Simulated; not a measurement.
# CrNaS2, revPBE with spin-orbit coupling: a self-consistent calculation at fixed positions

Program: an electronic-structure code (development build), plane waves with its own PAW datasets. The cell is a known structure type with other elements put in, at an estimated volume. It was generated, and needn't be a real material.

## Input

Lengths are in Å, energies in eV and positions fractional. Keys for the starting density, mixing and convergence are left out.

```yaml
crystal:
  lattice:
    - [1.70313947, 2.94992214, 0.0]
    - [-1.70313947, 2.94992214, 0.0]
    - [-1.70313947, 0.98330374, 6.73596802]
  atoms:
    - { symbol: Cr, position: [0.0, 0.0, 0.0], spin: 3, spin_axis: [-0.15401, -0.2318, 0.96049] }
    - { symbol: Na, position: [0.5, 0.0, 0.5] }
    - { symbol: S, position: [0.274, 0.452, 0.822] }
    - { symbol: S, position: [0.726, 0.548, 0.178] }
kpoints:
  mp_grid: { grid: [6, 6, 3], shift: [0.0, 0.0, 0.0] }
magnetization:
  noncollinear: true
  spin_orbit: true
scf:
  occupations: { method: fermi_dirac }
hamiltonian:
  pseudopotentials: { kind: paw_fr }
  xc: revpbe
basis:
  ecutwfc: 420
```

## Result

- Free energy: -6681.8669 eV per cell, -1670.4667 eV per atom (its zero depends on the PAW datasets)
- Energy extrapolated to zero smearing: -6681.8655 eV per cell
- Valence electrons: 35
- k-points at the start of the run: 56
- Spin: spinor wavefunctions
- Total spin moment of the cell: about (-0.5, -0.7, 2.9) μB

Electrons near each atom are the smooth valence density's integral over a sphere (radii in Å: Cr 1.40, Na 1.40, S 1.32). The spheres may overlap, only waves up to 11 Å⁻¹ are summed, and the values aren't ionic charges. The spin moments are the program's own, under a smooth weight round each atom that overlaps its neighbours', so an atom can show some of a neighbour's spin and they needn't add up to the total.

| Atom | Electrons | Spin moment (x, y, z), μB |
|---|---|---|
| Cr 1 | 13.89 | -0.39, -0.59, 2.44 |
| Na 2 | 8.27 | 0.00, 0.00, 0.01 |
| S 3 | 5.60 | -0.02, -0.03, 0.10 |
| S 4 | 5.60 | -0.02, -0.03, 0.10 |

Long-wave Fourier components of the smooth valence density, as its integral over the cell times exp(-iG·r), in electrons:

| h k l | d, Å | Re | Im |
|---|---|---|---|
| 0 0 1 | 6.736 | 9.01 | 0.00 |
| 0 0 2 | 3.368 | 12.9 | 0.00 |
| 0 1 1 | 2.919 | 1.88 | 0.00 |
| 1 0 0 | 2.919 | 1.88 | 0.00 |
| 1 1 0 | 2.919 | 1.88 | 0.00 |
| 0 1 0 | 2.832 | 10.9 | 0.00 |
| 1 0 -1 | 2.832 | 10.9 | 0.00 |
| 1 1 1 | 2.832 | 10.9 | 0.00 |
| 0 1 2 | 2.547 | 17.7 | 0.00 |
| 1 0 1 | 2.547 | 17.7 | 0.00 |
| 1 1 -1 | 2.547 | 17.7 | 0.00 |
| 0 1 -1 | 2.383 | -0.26 | 0.00 |
| 1 0 -2 | 2.383 | -0.26 | 0.00 |
| 1 1 2 | 2.383 | -0.26 | 0.00 |

This state isn't known to be the ground state.
